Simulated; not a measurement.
# Er6Ni2Al2, r2SCAN: a self-consistent calculation at fixed positions

Program: an electronic-structure code (development build), plane waves with its own PAW datasets. The cell is a known structure type with other elements put in, at an estimated volume. It was generated, and needn't be a real material.

## Input

Lengths are in Å, energies in eV and positions fractional. Keys for the starting density, mixing and convergence are left out.

```yaml
crystal:
  lattice:
    - [0.0, 3.71649636, 0.0]
    - [6.53589816, -1.85824818, 0.0]
    - [3.03882455, 0.0, -8.78602684]
  atoms:
    - { symbol: Er, position: [0.36691, 0.73382, 0.99913] }
    - { symbol: Er, position: [0.63309, 0.26618, 0.00087] }
    - { symbol: Er, position: [0.36179, 0.72358, 0.37397] }
    - { symbol: Er, position: [0.63821, 0.27642, 0.62603] }
    - { symbol: Er, position: [0.10373, 0.20746, 0.3227] }
    - { symbol: Er, position: [0.89627, 0.79254, 0.6773] }
    - { symbol: Ni, position: [0.0354, 0.0708, 0.8575] }
    - { symbol: Ni, position: [0.9646, 0.9292, 0.1425] }
    - { symbol: Al, position: [0.2378, 0.4756, 0.7629] }
    - { symbol: Al, position: [0.7622, 0.5244, 0.2371] }
kpoints:
  mp_grid: { grid: [5, 3, 2], shift: [0.5, 0.5, 0.0] }
magnetization:
  spin_polarized: false
scf:
  occupations: { method: fermi_dirac }
  lower_state_search: standard
hamiltonian:
  pseudopotentials: { kind: paw }
  xc: r2scan
basis:
  ecutwfc: 500
```

## Result

- Free energy: -85352.2809 eV per cell, -8535.2281 eV per atom (its zero depends on the PAW datasets)
- Energy extrapolated to zero smearing: -85351.2247 eV per cell
- Valence electrons: 174
- k-points at the start of the run: 16
- Spin: not polarised

Electrons near each atom are the smooth valence density's integral over a sphere (radii in Å: Er 1.40, Ni 1.38, Al 1.40). The spheres may overlap, only waves up to 11 Å⁻¹ are summed, and the values aren't ionic charges.

| Atom | Electrons |
|---|---|
| Er 1 | 20.08 |
| Er 2 | 20.08 |
| Er 3 | 20.07 |
| Er 4 | 20.07 |
| Er 5 | 20.12 |
| Er 6 | 20.12 |
| Ni 7 | 17.78 |
| Ni 8 | 17.78 |
| Al 9 | 2.46 |
| Al 10 | 2.46 |

Long-wave Fourier components of the smooth valence density, as its integral over the cell times exp(-iG·r), in electrons:

| h k l | d, Å | Re | Im |
|---|---|---|---|
| 0 0 1 | 8.786 | 16.2 | 0.00 |
| 0 1 0 | 6.177 | 25.9 | 0.00 |
| 0 1 1 | 6.073 | 19.9 | 0.00 |
| 0 1 -1 | 4.419 | 8.93 | 0.00 |
| 0 0 2 | 4.393 | 3.26 | 0.00 |
| 0 1 2 | 4.306 | -7.30 | 0.00 |
| 1 0 0 | 3.559 | 12.0 | 0.00 |
| 1 -1 0 | 3.559 | 12.0 | 0.00 |
| 1 0 1 | 3.412 | -27.4 | 0.00 |
| 1 -1 -1 | 3.412 | -27.4 | 0.00 |
| 0 2 1 | 3.267 | 9.00 | 0.00 |
| 1 0 -1 | 3.196 | 26.6 | 0.00 |
| 1 -1 1 | 3.196 | 26.6 | 0.00 |
| 0 1 -2 | 3.129 | -16.7 | 0.00 |

This state isn't known to be the ground state.
